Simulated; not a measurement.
# YSe2Na, RPBE: a self-consistent calculation at fixed positions

Program: an electronic-structure code (development build), plane waves with its own PAW datasets. The cell is a known structure type with other elements put in, then strained and with its atoms displaced. It was generated, and needn't be a real material.

## Input

Lengths are in Å, energies in eV and positions fractional. Keys for the starting density, mixing and convergence are left out.

```yaml
crystal:
  lattice:
    - [4.084529, 0.002233, -0.015967]
    - [-2.040331, 3.540467, 0.011213]
    - [-2.068415, 1.18567, 6.818383]
  atoms:
    - { symbol: "Y", position: [0.973777, 0.974905, 0.011918] }
    - { symbol: Se, position: [0.187548, 0.691905, 0.739334] }
    - { symbol: Se, position: [0.73673, 0.23786, 0.218879] }
    - { symbol: Na, position: [0.527576, 0.526808, 0.491327] }
kpoints:
  mp_grid: { grid: [5, 5, 3], shift: [0.0, 0.0, 0.5] }
magnetization:
  spin_polarized: false
scf:
  occupations: { method: fermi_dirac, width: 0.0191 }
  lower_state_search: "off"
hamiltonian:
  pseudopotentials: { kind: paw }
  xc: rpbe
basis:
  ecutwfc: 420
```

## Result

- Free energy: -16301.1872 eV per cell, -4075.2968 eV per atom (its zero depends on the PAW datasets)
- Energy extrapolated to zero smearing: -16301.1872 eV per cell
- Valence electrons: 52
- k-points at the start of the run: 38
- Spin: not polarised

Electrons near each atom are the smooth valence density's integral over a sphere (radii in Å: Y 1.40, Se 1.40, Na 1.40). The spheres may overlap, only waves up to 11 Å⁻¹ are summed, and the values aren't ionic charges.

| Atom | Electrons |
|---|---|
| Y 1 | 8.82 |
| Se 2 | 15.09 |
| Se 3 | 15.23 |
| Na 4 | 8.32 |

Long-wave Fourier components of the smooth valence density, as the integral over the cell of the density times exp(-iG·r), in electrons:

| h k l | d, Å | Re | Im |
|---|---|---|---|
| 0 0 1 | 6.809 | 2.73 | -0.79 |
| 1 -1 -1 | 3.489 | -2.76 | 1.11 |
| 0 1 0 | 3.488 | -4.32 | 1.36 |
| 1 0 0 | 3.485 | 2.66 | 3.10 |
| 0 0 2 | 3.405 | -9.84 | -6.25 |
| 1 0 -1 | 3.351 | -10.3 | -2.62 |
| 0 1 1 | 3.348 | -9.23 | -8.40 |
| 1 -1 0 | 3.334 | -10.7 | -0.39 |
| 1 -1 -2 | 2.918 | 32.2 | -5.14 |
| 0 1 -1 | 2.908 | 32.2 | 1.58 |
| 1 0 1 | 2.901 | 31.4 | 7.37 |
| 1 0 -2 | 2.683 | -7.43 | 3.31 |
| 0 1 2 | 2.679 | -1.52 | 0.55 |
| 1 -1 1 | 2.664 | -2.91 | -0.76 |

This state isn't known to be the ground state.
